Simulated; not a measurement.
# Si12Ge12, r2SCAN: a self-consistent calculation at fixed positions

Program: an electronic-structure code (development build), plane waves with its own PAW datasets. The cell is a slab in vacuum. It was generated, and needn't be a real material.

## Input

Lengths are in Å, energies in eV and positions fractional. Keys for the starting density, mixing and convergence are left out.

```yaml
crystal:
  lattice:
    - [7.611469, 0.0, 0.0]
    - [-0.029636, 3.710237, 0.0]
    - [0.0, 0.0, 24.657058]
  atoms:
    - { symbol: Si, position: [0.042532, 0.238106, 0.140206] }
    - { symbol: Si, position: [0.046181, 0.260094, 0.356482] }
    - { symbol: Si, position: [0.032817, 0.264621, 0.575524] }
    - { symbol: Si, position: [0.442358, 0.744798, 0.020859] }
    - { symbol: Si, position: [0.459714, 0.778686, 0.248821] }
    - { symbol: Si, position: [0.450983, 0.727832, 0.471052] }
    - { symbol: Si, position: [0.548381, 0.260127, 0.187669] }
    - { symbol: Si, position: [0.519889, 0.274765, 0.405835] }
    - { symbol: Si, position: [0.566558, 0.211861, 0.636589] }
    - { symbol: Si, position: [0.972782, 0.772791, 0.087055] }
    - { symbol: Si, position: [0.957264, 0.74027, 0.300957] }
    - { symbol: Si, position: [0.956912, 0.717343, 0.532135] }
    - { symbol: Ge, position: [0.201923, 0.235611, 0.016944] }
    - { symbol: Ge, position: [0.194332, 0.294125, 0.245896] }
    - { symbol: Ge, position: [0.188511, 0.246093, 0.469217] }
    - { symbol: Ge, position: [0.34068, 0.756671, 0.133247] }
    - { symbol: Ge, position: [0.344732, 0.699566, 0.354513] }
    - { symbol: Ge, position: [0.309242, 0.74251, 0.576328] }
    - { symbol: Ge, position: [0.678788, 0.196275, 0.090281] }
    - { symbol: Ge, position: [0.688103, 0.302011, 0.302819] }
    - { symbol: Ge, position: [0.724798, 0.222149, 0.516084] }
    - { symbol: Ge, position: [0.822756, 0.79444, 0.201224] }
    - { symbol: Ge, position: [0.810521, 0.707466, 0.415562] }
    - { symbol: Ge, position: [0.821819, 0.747542, 0.635455] }
kpoints:
  mp_grid: { grid: [3, 5, 1], shift: [0.5, 0.5, 0.0] }
magnetization:
  spin_polarized: false
scf:
  occupations: { method: fermi_dirac }
  lower_state_search: "off"
hamiltonian:
  pseudopotentials: { kind: paw }
  xc: r2scan
basis:
  ecutwfc: 500
```

## Result

- Free energy: -59284.2092 eV per cell, -2470.1754 eV per atom (its zero depends on the PAW datasets)
- Energy extrapolated to zero smearing: -59284.0135 eV per cell
- Valence electrons: 216
- k-points at the start of the run: 8
- Spin: not polarised

Electrons near each atom are the smooth valence density's integral over a sphere (radii in Å: Si 1.40, Ge 1.40). The spheres may overlap, only waves up to 11 Å⁻¹ are summed, and the values aren't ionic charges.

| Atom | Electrons |
|---|---|
| Si 1 | 3.33 |
| Si 2 | 3.21 |
| Si 3 | 3.54 |
| Si 4 | 2.92 |
| Si 5 | 3.26 |
| Si 6 | 3.21 |
| Si 7 | 3.31 |
| Si 8 | 3.32 |
| Si 9 | 2.83 |
| Si 10 | 3.27 |
| Si 11 | 3.35 |
| Si 12 | 3.68 |
| Ge 13 | 12.61 |
| Ge 14 | 12.69 |
| Ge 15 | 12.68 |
| Ge 16 | 12.67 |
| Ge 17 | 12.82 |
| Ge 18 | 12.55 |
| Ge 19 | 12.62 |
| Ge 20 | 12.72 |
| Ge 21 | 12.75 |
| Ge 22 | 12.71 |
| Ge 23 | 12.63 |
| Ge 24 | 12.68 |

Long-wave Fourier components of the smooth valence density, as the integral over the cell of the density times exp(-iG·r), in electrons:

| h k l | d, Å | Re | Im |
|---|---|---|---|
| 0 0 1 | 24.657 | -44.0 | -79.3 |
| 0 0 2 | 12.329 | 21.6 | -34.2 |
| 0 0 3 | 8.219 | -2.27 | 3.05 |
| 1 0 0 | 7.611 | -1.87 | 1.13 |
| 1 0 1 | 7.273 | -8.05 | -7.32 |
| 1 0 -1 | 7.273 | -1.51 | -19.1 |
| 1 0 2 | 6.476 | 6.91 | -12.9 |
| 1 0 -2 | 6.476 | -4.54 | -12.0 |
| 0 0 4 | 6.164 | -4.84 | -15.5 |
| 1 0 3 | 5.585 | -1.78 | 4.13 |
| 1 0 -3 | 5.585 | -4.48 | -10.1 |
| 0 0 5 | 4.931 | 5.26 | -10.9 |
| 1 0 4 | 4.790 | 4.62 | -0.56 |
| 1 0 -4 | 4.790 | 20.5 | -28.0 |

This state isn't known to be the ground state.
